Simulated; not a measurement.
# O2GdRb, a composed functional: a self-consistent calculation at fixed positions

Program: an electronic-structure code (development build), plane waves with its own PAW datasets. The cell is a known structure type with other elements put in, then strained and with its atoms displaced. It was generated, and needn't be a real material.

## Input

Lengths are in Å, energies in eV and positions fractional. Keys for the starting density, mixing and convergence are left out.

```yaml
crystal:
  lattice:
    - [3.477831, -0.041515, -0.025799]
    - [-1.799257, 0.851586, 6.346818]
    - [1.774869, -3.248096, 0.100275]
  atoms:
    - { symbol: O, position: [0.186661, 0.68507, 0.263564] }
    - { symbol: O, position: [0.802578, 0.323938, 0.756329] }
    - { symbol: Gd, position: [0.536799, 0.530992, 0.440827], spin: 7.0 }
    - { symbol: Rb, position: [0.993368, 0.007456, 0.023829] }
kpoints:
  mp_grid: { grid: [4, 2, 3], shift: [0, 0, 0] }
magnetization:
  spin_polarized: true
scf:
  occupations: { method: fermi_dirac }
hamiltonian:
  pseudopotentials: { kind: paw }
  xc:
    exchange: hjs_pbesol
    correlation: pbesol
    exx: { coeff: 0.188, omega: 0.174 }
basis:
  ecutwfc: 420
```

## Result

The hybrid ran on the mesh above. Its free energy and density were then corrected to a 6×3×6 mesh, by adding the change that a PBEsol run showed between the two meshes.

- Free energy: -13609.4517 eV per cell, -3402.3629 eV per atom (its zero depends on the PAW datasets)
- Valence electrons: 39
- k-points at the start of the run: 14
- Spin: collinear
- Total spin moment of the cell: about 7.0 μB

Electrons near each atom are the smooth valence density's integral over a sphere (radii in Å: O 0.95, Gd 1.40, Rb 1.40). The spheres may overlap, only waves up to 11 Å⁻¹ are summed, and the values aren't ionic charges. The spin moments are the program's own, from other spheres that don't overlap.

| Atom | Electrons | Spin moment, μB |
|---|---|---|
| O 1 | 5.77 | -0.02 |
| O 2 | 5.61 | -0.02 |
| Gd 3 | 15.95 | 6.72 |
| Rb 4 | 7.52 | 0.00 |

Long-wave Fourier components of the smooth valence density, as its integral over the cell times exp(-iG·r), in electrons:

| h k l | d, Å | Re | Im |
|---|---|---|---|
| 0 1 0 | 6.359 | -12.8 | 2.70 |
| 0 0 1 | 3.214 | -5.99 | -4.67 |
| 0 2 0 | 3.179 | 8.42 | -4.22 |
| 1 -1 1 | 3.041 | -4.81 | -3.72 |
| 0 1 -1 | 2.985 | 4.66 | -5.43 |
| 1 0 0 | 2.969 | -2.63 | 2.63 |
| 1 0 1 | 2.958 | 5.67 | 1.27 |
| 1 -1 0 | 2.929 | 5.21 | -0.58 |
| 0 1 1 | 2.765 | 21.3 | 0.24 |
| 1 -2 1 | 2.569 | 18.2 | 4.70 |
| 1 1 0 | 2.502 | 16.7 | -3.55 |
| 1 -2 0 | 2.431 | -1.76 | -0.60 |
| 1 1 1 | 2.426 | -0.20 | -0.32 |
| 0 2 -1 | 2.376 | 2.66 | 5.91 |

This state isn't known to be the ground state.
